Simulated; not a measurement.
# YbS2Na, r2SCAN: a self-consistent calculation at fixed positions

Program: an electronic-structure code (development build), plane waves with its own PAW datasets. The cell is a known structure type with other elements put in, at an estimated volume. It was generated, and needn't be a real material.

## Input

Lengths are in Å, energies in eV and positions fractional. Keys for the starting density, mixing and convergence are left out.

```yaml
crystal:
  lattice:
    - [3.923229, 0.0, 0.0]
    - [-1.961615, 3.397617, 0.0]
    - [-1.961615, 1.132536, 6.601463]
  atoms:
    - { symbol: Yb, position: [0.0, 0.0, 0.0] }
    - { symbol: S, position: [0.25731, 0.74269, 0.77193] }
    - { symbol: S, position: [0.74269, 0.25731, 0.22807] }
    - { symbol: Na, position: [0.5, 0.5, 0.5] }
kpoints:
  mp_grid: { grid: [5, 5, 3], shift: [0.5, 0.5, 0.0] }
magnetization:
  spin_polarized: false
scf:
  occupations: { method: methfessel_paxton, width: 0.0112 }
  lower_state_search: "off"
hamiltonian:
  pseudopotentials: { kind: paw }
  xc: r2scan
basis:
  ecutwfc: 500
```

## Result

- Free energy: -17113.4413 eV per cell, -4278.3603 eV per atom (its zero depends on the PAW datasets)
- Energy extrapolated to zero smearing: -17113.4413 eV per cell
- Valence electrons: 45
- k-points at the start of the run: 24
- Spin: not polarised

Electrons near each atom are the smooth valence density's integral over a sphere (radii in Å: Yb 1.40, S 1.32, Na 1.40). The spheres may overlap, only waves up to 11 Å⁻¹ are summed, and the values aren't ionic charges.

| Atom | Electrons |
|---|---|
| Yb 1 | 22.00 |
| S 2 | 5.39 |
| S 3 | 5.39 |
| Na 4 | 8.26 |

Long-wave Fourier components of the smooth valence density, as the integral over the cell of the density times exp(-iG·r), in electrons:

| h k l | d, Å | Re | Im |
|---|---|---|---|
| 0 0 1 | 6.601 | 14.9 | 0.00 |
| 0 1 0 | 3.349 | 10.1 | 0.00 |
| 1 0 0 | 3.349 | 10.1 | 0.00 |
| 1 -1 -1 | 3.349 | 10.1 | 0.00 |
| 0 0 2 | 3.301 | 18.2 | 0.00 |
| 0 1 1 | 3.214 | 17.9 | 0.00 |
| 1 0 -1 | 3.214 | 17.9 | 0.00 |
| 1 -1 0 | 3.214 | 17.9 | 0.00 |
| 0 1 -1 | 2.801 | 26.8 | 0.00 |
| 1 0 1 | 2.801 | 26.8 | 0.00 |
| 1 -1 -2 | 2.801 | 26.8 | 0.00 |
| 0 1 2 | 2.579 | 7.68 | 0.00 |
| 1 0 -2 | 2.579 | 7.68 | 0.00 |
| 1 -1 1 | 2.579 | 7.67 | 0.00 |

This state isn't known to be the ground state.
